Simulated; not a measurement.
# Sn4Zr2, a composed functional: a self-consistent calculation at fixed positions

Program: an electronic-structure code (development build), plane waves with its own PAW datasets. The cell is a crystal's, with a point defect. It was generated, and needn't be a real material.

## Input

Lengths are in Å, energies in eV and positions fractional. Keys for the starting density, mixing and convergence are left out.

```yaml
crystal:
  lattice:
    - [4.284151, 0.01839, 0.034532]
    - [2.105738, -8.235776, -0.036673]
    - [-0.034271, -0.027091, -4.085231]
  atoms:
    - { symbol: Sn, position: [0.75951, 0.532447, 0.783031] }
    - { symbol: Sn, position: [0.177277, 0.535133, 0.221901] }
    - { symbol: Zr, position: [0.101147, 0.792072, 0.767595] }
    - { symbol: Sn, position: [0.914215, 0.214089, 0.322647] }
    - { symbol: Zr, position: [0.46533, 0.143623, 0.67747] }
    - { symbol: Sn, position: [0.618022, 0.87443, 0.279839] }
kpoints:
  mp_grid: { grid: [4, 3, 5], shift: [0.5, 0.0, 0.5] }
magnetization:
  spin_polarized: false
scf:
  occupations: { method: fermi_dirac }
  lower_state_search: "off"
hamiltonian:
  pseudopotentials: { kind: paw }
  xc: { exchange: r2scan, correlation: pbesol }
basis:
  ecutwfc: 500
```

## Result

- Free energy: -32593.5369 eV per cell, -5432.2561 eV per atom (its zero depends on the PAW datasets)
- Energy extrapolated to zero smearing: -32593.4861 eV per cell
- Valence electrons: 80
- k-points at the start of the run: 30
- Spin: not polarised

Electrons near each atom are the smooth valence density's integral over a sphere (radii in Å: Sn 1.40, Zr 1.40). The spheres may overlap, only waves up to 11 Å⁻¹ are summed, and the values aren't ionic charges.

| Atom | Electrons |
|---|---|
| Sn 1 | 12.44 |
| Sn 2 | 12.46 |
| Zr 3 | 10.02 |
| Sn 4 | 12.42 |
| Zr 5 | 10.06 |
| Sn 6 | 12.48 |

Long-wave Fourier components of the smooth valence density, as its integral over the cell times exp(-iG·r), in electrons:

| h k l | d, Å | Re | Im |
|---|---|---|---|
| 0 1 0 | 8.244 | -3.64 | 3.97 |
| 1 0 0 | 4.155 | 5.01 | 6.84 |
| 1 1 0 | 4.137 | -8.13 | 2.22 |
| 0 2 0 | 4.122 | 0.66 | -6.46 |
| 0 0 1 | 4.085 | -5.22 | -4.34 |
| 0 1 1 | 3.679 | -11.0 | 4.30 |
| 0 1 -1 | 3.641 | -4.15 | 9.53 |
| 1 -1 0 | 3.393 | -12.9 | 3.48 |
| 1 2 0 | 3.365 | -9.45 | -2.37 |
| 1 0 -1 | 2.941 | 3.35 | 1.47 |
| 1 1 -1 | 2.925 | -2.21 | -2.07 |
| 0 2 1 | 2.921 | 12.6 | 2.21 |
| 1 1 1 | 2.889 | 3.67 | 4.33 |
| 1 0 1 | 2.885 | 0.18 | -5.86 |

This state isn't known to be the ground state.
